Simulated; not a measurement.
# Ni4Si2, a composed functional: a self-consistent calculation at fixed positions

Program: an electronic-structure code (development build), plane waves with its own PAW datasets. The system is an isolated atom, molecule or cluster in a periodic box.

## Input

Lengths are in Å, energies in eV and positions fractional. Keys for the starting density, mixing and convergence are left out.

```yaml
crystal:
  lattice:
    - [12.339392, 0.0, 0.0]
    - [0.0, 12.06734, 0.0]
    - [0.0, 0.0, 11.687547]
  atoms:
    - { symbol: Ni, position: [0.335115587, 0.461866132, 0.353805844], spin: 2 }
    - { symbol: Ni, position: [0.400964487, 0.342670596, 0.549914891], spin: 2 }
    - { symbol: Si, position: [0.49405064, 0.484138758, 0.457375602] }
    - { symbol: Si, position: [0.664884413, 0.454818692, 0.364107216] }
    - { symbol: Ni, position: [0.484979637, 0.53762504, 0.646194156], spin: 2 }
    - { symbol: Ni, position: [0.41711885, 0.657329404, 0.451986293], spin: 2 }
kpoints:
  mp_grid: { grid: [1, 1, 1], shift: [0.0, 0.0, 0.0] }
magnetization:
  spin_polarized: true
scf:
  occupations: { method: fermi_dirac }
hamiltonian:
  pseudopotentials: { kind: paw }
  xc: { exchange: r2scan, correlation: pbe }
basis:
  ecutwfc: 500
```

## Result

- Free energy: -24641.0804 eV per cell, -4106.8467 eV per atom (its zero depends on the PAW datasets)
- Energy extrapolated to zero smearing: -24641.0224 eV per cell
- Valence electrons: 80
- k-points at the start of the run: 1
- Spin: collinear
- Total spin moment of the cell: about 2.0 μB

Electrons near each atom are the smooth valence density's integral over a sphere (radii in Å: Ni 1.38, Si 1.40). The spheres may overlap, only waves up to 11 Å⁻¹ are summed, and the values aren't ionic charges. The spin moments are the program's own, from other spheres that don't overlap.

| Atom | Electrons | Spin moment, μB |
|---|---|---|
| Ni 1 | 17.06 | 0.93 |
| Ni 2 | 17.07 | 0.86 |
| Si 3 | 3.52 | -0.03 |
| Si 4 | 2.80 | -0.40 |
| Ni 5 | 17.09 | 0.82 |
| Ni 6 | 17.09 | 0.85 |

Long-wave Fourier components of the smooth valence density, as its integral over the cell times exp(-iG·r), in electrons:

| h k l | d, Å | Re | Im |
|---|---|---|---|
| 1 0 0 | 12.339 | -61.8 | -32.6 |
| 0 1 0 | 12.067 | -61.0 | -1.50 |
| 0 0 1 | 11.688 | -61.0 | -3.65 |
| 1 1 0 | 8.627 | 43.0 | 21.7 |
| 1 -1 0 | 8.627 | 49.9 | 25.4 |
| 1 0 1 | 8.485 | 40.4 | 21.7 |
| 1 0 -1 | 8.485 | 55.5 | 30.1 |
| 0 1 1 | 8.395 | 45.5 | 4.22 |
| 0 1 -1 | 8.395 | 42.7 | -2.34 |
| 1 1 1 | 6.941 | -26.1 | -14.2 |
| 1 1 -1 | 6.941 | -37.3 | -18.3 |
| 1 -1 1 | 6.941 | -27.1 | -12.6 |
| 1 -1 -1 | 6.941 | -46.2 | -25.2 |
| 2 0 0 | 6.170 | 23.7 | 45.5 |

This state isn't known to be the ground state.
